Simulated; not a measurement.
# As4Os2, a composed functional +U: a self-consistent calculation at fixed positions

Program: an electronic-structure code (development build), plane waves with its own PAW datasets. The cell is a known structure type with other elements put in, at an estimated volume. It was generated, and needn't be a real material.

## Input

Lengths are in Å, energies in eV and positions fractional. Keys for the starting density, mixing and convergence are left out.

```yaml
crystal:
  lattice:
    - [5.48186558, 0.0, 0.0]
    - [0.0, 6.16895377, 0.0]
    - [0.0, 0.0, 2.96347166]
  atoms:
    - { symbol: As, position: [0.18, 0.36, 0.0] }
    - { symbol: As, position: [0.82, 0.64, 0.0] }
    - { symbol: As, position: [0.68, 0.14, 0.5] }
    - { symbol: As, position: [0.32, 0.86, 0.5] }
    - { symbol: Os, position: [0.0, 0.0, 0.0] }
    - { symbol: Os, position: [0.5, 0.5, 0.5] }
kpoints:
  mp_grid: { grid: [4, 3, 6], shift: [0.0, 0.0, 0.5] }
magnetization:
  spin_polarized: false
scf:
  occupations: { method: gaussian, width: 0.0161 }
  lower_state_search: "off"
hamiltonian:
  pseudopotentials: { kind: paw }
  xc:
    exchange: { pbe: { weight: 1.0, kappa: 1.3, mu: 0.268 } }
    correlation: lyp
  hubbard:
    projectors: all-electron-ortho-atomic
    sites: [{ species: Os, l: d, u: 3.86, j: 0.71 }]
basis:
  ecutwfc: 420
```

## Result

- Free energy: -42451.1157 eV per cell, -7075.1860 eV per atom (its zero depends on the PAW datasets)
- Energy extrapolated to zero smearing: -42451.1157 eV per cell
- Valence electrons: 92
- k-points at the start of the run: 18
- Spin: not polarised

Electrons near each atom are the smooth valence density's integral over a sphere (radii in Å: As 1.40, Os 1.40). The spheres may overlap, only waves up to 11 Å⁻¹ are summed, and the values aren't ionic charges.

| Atom | Electrons |
|---|---|
| As 1 | 14.41 |
| As 2 | 14.41 |
| As 3 | 14.41 |
| As 4 | 14.41 |
| Os 5 | 15.33 |
| Os 6 | 15.33 |

Eigenvalues of the Hubbard occupation matrices (for one spin):

- Os 5 5d: 0.55 0.65 0.68 0.88 0.90
- Os 6 5d: 0.55 0.65 0.68 0.88 0.90

Long-wave Fourier components of the smooth valence density, as its integral over the cell times exp(-iG·r), in electrons:

| h k l | d, Å | Re | Im |
|---|---|---|---|
| 1 1 0 | 4.098 | 10.6 | 0.00 |
| 1 -1 0 | 4.098 | 10.6 | 0.00 |
| 0 2 0 | 3.084 | 11.1 | 0.00 |
| 2 0 0 | 2.741 | -7.52 | 0.00 |
| 1 2 0 | 2.688 | 32.9 | 0.00 |
| 1 -2 0 | 2.688 | -32.9 | 0.00 |
| 0 1 1 | 2.671 | -7.51 | 0.00 |
| 0 1 -1 | 2.671 | -7.51 | 0.00 |
| 1 0 1 | 2.607 | 31.4 | 0.00 |
| 1 0 -1 | 2.607 | 31.4 | 0.00 |
| 2 1 0 | 2.505 | -21.0 | 0.00 |
| 2 -1 0 | 2.505 | 21.0 | 0.00 |
| 1 1 1 | 2.401 | -23.7 | 0.00 |
| 1 1 -1 | 2.401 | -23.7 | 0.00 |

This state isn't known to be the ground state.
